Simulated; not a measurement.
# Ru2Sb2, PBE: a self-consistent calculation at fixed positions

Program: an electronic-structure code (development build), plane waves with its own PAW datasets. The cell is a known structure type with other elements put in, at an estimated volume. It was generated, and needn't be a real material.

## Input

Lengths are in Å, energies in eV and positions fractional. Keys for the starting density, mixing and convergence are left out.

```yaml
crystal:
  lattice:
    - [5.62611238, 2.81305619, 2.81305619]
    - [2.81305619, 5.62611238, 2.81305619]
    - [2.81305619, 2.81305619, 5.62611238]
  atoms:
    - { symbol: Ru, position: [0.0, 0.0, 0.0], spin: 5.0 }
    - { symbol: Ru, position: [0.5, 0.5, 0.5], spin: 5.0 }
    - { symbol: Sb, position: [0.25, 0.25, 0.25] }
    - { symbol: Sb, position: [0.75, 0.75, 0.75] }
kpoints:
  mp_grid: { grid: [5, 5, 5], shift: [0.5, 0.5, 0.5] }
magnetization:
  spin_polarized: true
scf:
  occupations: { method: fermi_dirac, width: 0.0136 }
hamiltonian:
  pseudopotentials: { kind: paw }
  xc: pbe
basis:
  ecutwfc: 420
```

## Result

- Free energy: -24724.1736 eV per cell, -6181.0434 eV per atom (its zero depends on the PAW datasets)
- Energy extrapolated to zero smearing: -24724.1707 eV per cell
- Valence electrons: 62
- k-points at the start of the run: 19
- Spin: collinear
- Total spin moment of the cell: about 1.1 μB

Electrons near each atom are the smooth valence density's integral over a sphere (radii in Å: Ru 1.40, Sb 1.40). The spheres may overlap, only waves up to 11 Å⁻¹ are summed, and the values aren't ionic charges. The spin moments are the program's own, from other spheres that don't overlap.

| Atom | Electrons | Spin moment, μB |
|---|---|---|
| Ru 1 | 14.97 | 0.46 |
| Ru 2 | 14.97 | 0.46 |
| Sb 3 | 13.08 | 0.01 |
| Sb 4 | 13.08 | 0.01 |

Long-wave Fourier components of the smooth valence density, as its integral over the cell times exp(-iG·r), in electrons:

| h k l | d, Å | Re | Im |
|---|---|---|---|
| 0 1 1 | 3.248 | 1.91 | 0.00 |
| 1 1 0 | 3.248 | 1.91 | 0.00 |
| 1 0 1 | 3.248 | 1.91 | 0.00 |
| 2 2 2 | 3.248 | 1.90 | 0.00 |
| 1 1 2 | 2.813 | 34.8 | 0.00 |
| 1 2 1 | 2.813 | 34.8 | 0.00 |
| 2 1 1 | 2.813 | 34.8 | 0.00 |
| 1 0 -1 | 1.989 | 23.2 | 0.00 |
| 1 -1 0 | 1.989 | 23.2 | 0.00 |
| 0 1 -1 | 1.989 | 23.2 | 0.00 |
| 2 3 3 | 1.989 | 23.2 | 0.00 |
| 3 2 3 | 1.989 | 23.2 | 0.00 |
| 3 3 2 | 1.989 | 23.2 | 0.00 |
| 2 0 0 | 1.696 | -1.01 | 0.00 |

This state isn't known to be the ground state.
